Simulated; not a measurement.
# IrO2, PBE: a self-consistent calculation at fixed positions

Program: an electronic-structure code (development build), plane waves with its own PAW datasets. The cell is a known structure type with other elements put in, at an estimated volume. It was generated, and needn't be a real material.

## Input

Lengths are in Å, energies in eV and positions fractional. Keys for the starting density, mixing and convergence are left out.

```yaml
crystal:
  lattice:
    - [1.41779, 2.455684, 0.0]
    - [-1.41779, 2.455684, 0.0]
    - [0.0, 0.0, 4.032492]
  atoms:
    - { symbol: Ir, position: [0.0, 0.0, 0.0] }
    - { symbol: O, position: [0.3333, 0.3334, 0.25] }
    - { symbol: O, position: [0.6667, 0.6666, 0.75] }
kpoints:
  mp_grid: { grid: [7, 7, 5], shift: [0.0, 0.0, 0.5] }
magnetization:
  spin_polarized: false
scf:
  occupations: { method: gaussian, width: 0.2793 }
  lower_state_search: "off"
hamiltonian:
  pseudopotentials: { kind: paw }
  xc: pbe
basis:
  ecutwfc: 420
```

## Result

- Free energy: -13065.3928 eV per cell, -4355.1309 eV per atom (its zero depends on the PAW datasets)
- Energy extrapolated to zero smearing: -13065.3381 eV per cell
- Valence electrons: 29
- k-points at the start of the run: 72
- Spin: not polarised

Electrons near each atom are the smooth valence density's integral over a sphere (radii in Å: Ir 1.40, O 0.95). The spheres may overlap, only waves up to 11 Å⁻¹ are summed, and the values aren't ionic charges.

| Atom | Electrons |
|---|---|
| Ir 1 | 17.39 |
| O 2 | 5.88 |
| O 3 | 5.88 |

Long-wave Fourier components of the smooth valence density, as its integral over the cell times exp(-iG·r), in electrons:

| h k l | d, Å | Re | Im |
|---|---|---|---|
| 0 0 1 | 4.032 | 12.2 | 0.00 |
| 0 1 0 | 2.456 | 4.09 | 0.00 |
| 1 0 0 | 2.456 | 4.09 | 0.00 |
| 1 1 0 | 2.456 | 4.09 | 0.00 |
| 0 1 1 | 2.097 | 0.74 | 0.00 |
| 0 1 -1 | 2.097 | 11.8 | 0.00 |
| 1 0 1 | 2.097 | 0.73 | 0.00 |
| 1 0 -1 | 2.097 | 11.8 | 0.00 |
| 1 1 1 | 2.097 | 11.8 | 0.00 |
| 1 1 -1 | 2.097 | 0.73 | 0.00 |
| 0 0 2 | 2.016 | -0.11 | 0.00 |
| 0 1 2 | 1.558 | 5.31 | 0.00 |
| 0 1 -2 | 1.558 | 5.19 | 0.00 |
| 1 0 2 | 1.558 | 5.31 | 0.00 |

This state isn't known to be the ground state.
